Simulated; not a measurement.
# Eu4Se4Mn2, r2SCAN: a self-consistent calculation at fixed positions

Program: an electronic-structure code (development build), plane waves with its own PAW datasets. The cell is a known structure type with other elements put in, at an estimated volume. It was generated, and needn't be a real material.

## Input

Lengths are in Å, energies in eV and positions fractional. Keys for the starting density, mixing and convergence are left out.

```yaml
crystal:
  lattice:
    - [0.0, 0.0, 6.287709]
    - [6.996541, 0.0, 0.0]
    - [3.498271, 6.440509, -3.143855]
  atoms:
    - { symbol: Eu, position: [0.14639, 0.19291, 0.29278] }
    - { symbol: Eu, position: [0.85361, 0.80709, 0.70722] }
    - { symbol: Eu, position: [0.35361, 0.48569, 0.70722] }
    - { symbol: Eu, position: [0.64639, 0.51431, 0.29278] }
    - { symbol: Se, position: [0.89408, 0.30419, 0.78816] }
    - { symbol: Se, position: [0.10592, 0.69581, 0.21184] }
    - { symbol: Se, position: [0.60592, 0.09235, 0.21184] }
    - { symbol: Se, position: [0.39408, 0.90765, 0.78816] }
    - { symbol: Mn, position: [0.25, 0.0, 0.0] }
    - { symbol: Mn, position: [0.75, 0.0, 0.0] }
kpoints:
  mp_grid: { grid: [3, 3, 3], shift: [0.0, 0.0, 0.0] }
magnetization:
  spin_polarized: false
scf:
  occupations: { method: fermi_dirac, width: 0.1026 }
  lower_state_search: standard
hamiltonian:
  pseudopotentials: { kind: paw }
  xc: r2scan
basis:
  ecutwfc: 500
```

## Result

- Free energy: -64817.8121 eV per cell, -6481.7812 eV per atom (its zero depends on the PAW datasets)
- Energy extrapolated to zero smearing: -64817.3241 eV per cell
- Valence electrons: 162
- k-points at the start of the run: 14 (the crystal's symmetry wasn't imposed)
- Spin: not polarised

Electrons near each atom are the smooth valence density's integral over a sphere (radii in Å: Eu 1.40, Se 1.40, Mn 1.40). The spheres may overlap, only waves up to 11 Å⁻¹ are summed, and the values aren't ionic charges.

| Atom | Electrons |
|---|---|
| Eu 1 | 14.70 |
| Eu 2 | 14.70 |
| Eu 3 | 14.69 |
| Eu 4 | 14.70 |
| Se 5 | 15.08 |
| Se 6 | 15.08 |
| Se 7 | 15.08 |
| Se 8 | 15.08 |
| Mn 9 | 14.45 |
| Mn 10 | 14.45 |

Long-wave Fourier components of the smooth valence density, as its integral over the cell times exp(-iG·r), in electrons:

| h k l | d, Å | Re | Im |
|---|---|---|---|
| 0 0 1 | 6.441 | 26.0 | 0.00 |
| 0 1 1 | 6.148 | 23.3 | 0.00 |
| 0 1 0 | 6.148 | 23.3 | 0.00 |
| 1 -1 -2 | 3.784 | 8.24 | -0.02 |
| 1 1 -1 | 3.784 | -8.24 | 0.02 |
| 1 1 1 | 3.784 | 8.24 | -0.02 |
| 1 -1 0 | 3.784 | -8.24 | 0.02 |
| 0 1 2 | 3.659 | 38.9 | 0.00 |
| 0 1 -1 | 3.659 | 38.9 | 0.00 |
| 0 2 1 | 3.498 | -34.3 | 0.00 |
| 0 0 2 | 3.220 | -54.0 | 0.00 |
| 2 0 -1 | 3.144 | 63.7 | 0.00 |
| 0 2 2 | 3.074 | 17.2 | 0.00 |
| 0 2 0 | 3.074 | 17.2 | 0.00 |

This state isn't known to be the ground state.
